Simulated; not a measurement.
# AlC2, PBE: a self-consistent calculation at fixed positions

Program: an electronic-structure code (development build), plane waves with its own PAW datasets. The cell is a crystal's, with a point defect. It was generated, and needn't be a real material.

## Input

Lengths are in Å, energies in eV and positions fractional. Keys for the starting density, mixing and convergence are left out.

```yaml
crystal:
  lattice:
    - [-2.153741, -0.013451, 2.156196]
    - [2.163389, 0.009547, 2.165844]
    - [0.022998, 4.293002, -0.003903]
  atoms:
    - { symbol: Al, position: [0.524417, 0.474587, 0.456354] }
    - { symbol: C, position: [0.010203, 0.986898, 0.419364] }
    - { symbol: C, position: [0.425819, 0.468963, 0.068342] }
kpoints:
  mp_grid: { grid: [6, 6, 4], shift: [0.5, 0.0, 0.0] }
magnetization:
  spin_polarized: false
scf:
  occupations: { method: fermi_dirac }
  lower_state_search: "off"
hamiltonian:
  pseudopotentials: { kind: paw }
  xc: pbe
basis:
  ecutwfc: 420
```

## Result

- Free energy: -1031.2632 eV per cell, -343.7544 eV per atom (its zero depends on the PAW datasets)
- Energy extrapolated to zero smearing: -1031.2357 eV per cell
- Valence electrons: 11
- k-points at the start of the run: 72
- Spin: not polarised

Electrons near each atom are the smooth valence density's integral over a sphere (radii in Å: Al 1.40, C 1.06). The spheres may overlap, only waves up to 11 Å⁻¹ are summed, and the values aren't ionic charges.

| Atom | Electrons |
|---|---|
| Al 1 | 3.09 |
| C 2 | 3.48 |
| C 3 | 3.34 |

Long-wave Fourier components of the smooth valence density, as its integral over the cell times exp(-iG·r), in electrons:

| h k l | d, Å | Re | Im |
|---|---|---|---|
| 0 0 1 | 4.293 | -1.17 | -3.14 |
| 0 1 0 | 3.061 | -0.45 | -0.35 |
| 1 0 0 | 3.047 | -0.24 | -1.11 |
| 0 1 1 | 2.500 | -3.08 | -0.39 |
| 1 0 -1 | 2.495 | -2.53 | -0.57 |
| 0 1 -1 | 2.485 | -2.88 | -0.41 |
| 1 0 1 | 2.475 | -3.14 | -0.63 |
| 1 1 0 | 2.161 | 2.40 | 0.88 |
| 1 -1 0 | 2.159 | 2.61 | 0.20 |
| 0 0 2 | 2.146 | 1.37 | 0.41 |
| 1 -1 -1 | 1.937 | 0.15 | 1.25 |
| 1 1 -1 | 1.932 | -0.26 | 1.40 |
| 1 1 1 | 1.929 | 0.28 | -0.33 |
| 1 -1 1 | 1.920 | 0.21 | -0.60 |

This state isn't known to be the ground state.
